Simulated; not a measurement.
# TbCr2O8, a composed functional: a self-consistent calculation at fixed positions

Program: an electronic-structure code (development build), plane waves with its own PAW datasets. The cell is a crystal's, with a point defect. It was generated, and needn't be a real material.

## Input

Lengths are in Å, energies in eV and positions fractional. Keys for the starting density, mixing and convergence are left out.

```yaml
crystal:
  lattice:
    - [-3.681783, 3.688255, 3.216061]
    - [3.66032, -3.673078, 3.174322]
    - [3.690686, 3.681981, -3.198772]
  atoms:
    - { symbol: Tb, position: [0.754509, 0.241948, 0.499712] }
    - { symbol: Cr, position: [0.485646, 0.492872, 0.990652] }
    - { symbol: Cr, position: [0.246466, 0.748899, 0.512574] }
    - { symbol: O, position: [0.522408, 0.333189, 0.178835] }
    - { symbol: O, position: [0.089493, 0.396255, 0.332314] }
    - { symbol: O, position: [0.152763, 0.334587, 0.800197] }
    - { symbol: O, position: [0.077743, 0.761332, 0.681177] }
    - { symbol: O, position: [0.239809, 0.91561, 0.331608] }
    - { symbol: O, position: [0.666056, 0.481102, 0.826369] }
    - { symbol: O, position: [0.611367, 0.933665, 0.692565] }
    - { symbol: O, position: [0.674682, 0.861733, 0.182226] }
kpoints:
  mp_grid: { grid: [4, 4, 4], shift: [0.0, 0.5, 0.5] }
magnetization:
  spin_polarized: false
scf:
  occupations: { method: fermi_dirac }
  lower_state_search: "off"
hamiltonian:
  pseudopotentials: { kind: paw }
  xc: { exchange: rpbe, correlation: lda }
basis:
  ecutwfc: 420
```

## Result

- Free energy: -21459.9786 eV per cell, -1950.9071 eV per atom (its zero depends on the PAW datasets)
- Energy extrapolated to zero smearing: -21459.7686 eV per cell
- Valence electrons: 95
- k-points at the start of the run: 32
- Spin: not polarised

Electrons near each atom are the smooth valence density's integral over a sphere (radii in Å: Tb 1.40, Cr 1.40, O 0.95). The spheres may overlap, only waves up to 11 Å⁻¹ are summed, and the values aren't ionic charges.

| Atom | Electrons |
|---|---|
| Tb 1 | 16.65 |
| Cr 2 | 15.71 |
| Cr 3 | 15.84 |
| O 4 | 5.60 |
| O 5 | 5.57 |
| O 6 | 5.69 |
| O 7 | 5.64 |
| O 8 | 5.60 |
| O 9 | 5.61 |
| O 10 | 5.54 |
| O 11 | 5.57 |

Long-wave Fourier components of the smooth valence density, as its integral over the cell times exp(-iG·r), in electrons:

| h k l | d, Å | Re | Im |
|---|---|---|---|
| 0 0 1 | 5.211 | -16.1 | 2.26 |
| 1 -1 0 | 5.198 | -15.6 | 1.67 |
| 1 0 0 | 4.840 | -12.5 | 0.97 |
| 1 0 -1 | 4.839 | -16.5 | -0.67 |
| 0 1 -1 | 4.817 | -13.3 | 2.31 |
| 0 1 0 | 4.807 | -12.2 | -2.80 |
| 1 -1 1 | 3.685 | 40.1 | -1.34 |
| 1 -1 -1 | 3.675 | 40.3 | -0.74 |
| 1 1 -1 | 3.195 | -10.5 | 0.18 |
| 2 -1 0 | 2.934 | -16.6 | 3.84 |
| 2 -1 -1 | 2.932 | -14.3 | -5.08 |
| 1 0 1 | 2.932 | -16.5 | 5.13 |
| 1 0 -2 | 2.931 | -14.2 | -4.13 |
| 0 1 -2 | 2.929 | -16.6 | 5.75 |

This state isn't known to be the ground state.
